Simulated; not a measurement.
# Bi2Cm2, r2SCAN +U: a self-consistent calculation at fixed positions

Program: an electronic-structure code (development build), plane waves with its own PAW datasets. The cell is strained, with displaced atoms. It was generated, and needn't be a real material.

## Input

Lengths are in Å, energies in eV and positions fractional. Keys for the starting density, mixing and convergence are left out.

```yaml
crystal:
  lattice:
    - [-3.18391, 6.379568, 3.071027]
    - [3.219224, -0.042397, 3.191135]
    - [3.200915, 3.210331, -0.024088]
  atoms:
    - { symbol: Bi, position: [0.993336, 0.008747, 0.996656], spin: 0.0 }
    - { symbol: Bi, position: [0.499445, 0.483621, 0.002097], spin: 0.0 }
    - { symbol: Cm, position: [0.243373, 0.759071, 0.492571], spin: 7.0 }
    - { symbol: Cm, position: [0.752278, 0.268315, 0.475275], spin: -7.0 }
kpoints:
  mp_grid: { grid: [3, 5, 5], shift: [0.5, 0.5, 0.0] }
magnetization:
  spin_polarized: true
scf:
  occupations: { method: fermi_dirac }
hamiltonian:
  pseudopotentials: { kind: paw }
  xc: r2scan
  hubbard:
    projectors: all-electron-ortho-atomic
    sites: [{ species: Cm, l: f, u_eff: 7.13 }]
basis:
  ecutwfc: 500
```

## Result

- Free energy: -57224.1442 eV per cell, -14306.0360 eV per atom (its zero depends on the PAW datasets)
- Energy extrapolated to zero smearing: -57224.1354 eV per cell
- Valence electrons: 66
- k-points at the start of the run: 38
- Spin: collinear
- Total spin moment of the cell: about 0.0 μB

Electrons near each atom are the smooth valence density's integral over a sphere (radii in Å: Bi 1.40, Cm 1.40). The spheres may overlap, only waves up to 11 Å⁻¹ are summed, and the values aren't ionic charges. The spin moments are the program's own, from other spheres that don't overlap.

| Atom | Electrons | Spin moment, μB |
|---|---|---|
| Bi 1 | 13.15 | 0.00 |
| Bi 2 | 13.11 | 0.00 |
| Cm 3 | 15.24 | 7.03 |
| Cm 4 | 15.25 | -7.03 |

Long-wave Fourier components of the smooth valence density, as its integral over the cell times exp(-iG·r), in electrons:

| h k l | d, Å | Re | Im |
|---|---|---|---|
| 1 0 0 | 7.286 | 0.86 | 0.53 |
| 1 0 1 | 3.890 | 0.61 | 0.80 |
| 0 1 0 | 3.873 | -0.64 | -1.54 |
| 0 1 1 | 3.861 | -0.56 | -1.25 |
| 1 -1 0 | 3.736 | -3.36 | -2.32 |
| 0 0 1 | 3.707 | -3.22 | -2.23 |
| 1 1 1 | 3.670 | -3.39 | 0.33 |
| 2 0 0 | 3.643 | -3.34 | 0.26 |
| 2 0 1 | 3.210 | 37.1 | 3.43 |
| 1 -1 -1 | 3.201 | 37.1 | -0.11 |
| 1 1 0 | 3.172 | 36.7 | -0.65 |
| 2 -1 0 | 2.958 | -0.54 | 1.77 |
| 1 0 -1 | 2.922 | -1.52 | 0.16 |
| 2 1 1 | 2.898 | -0.53 | -0.39 |

This state isn't known to be the ground state. An open f shell has many self-consistent states, and a run often ends in a higher one.
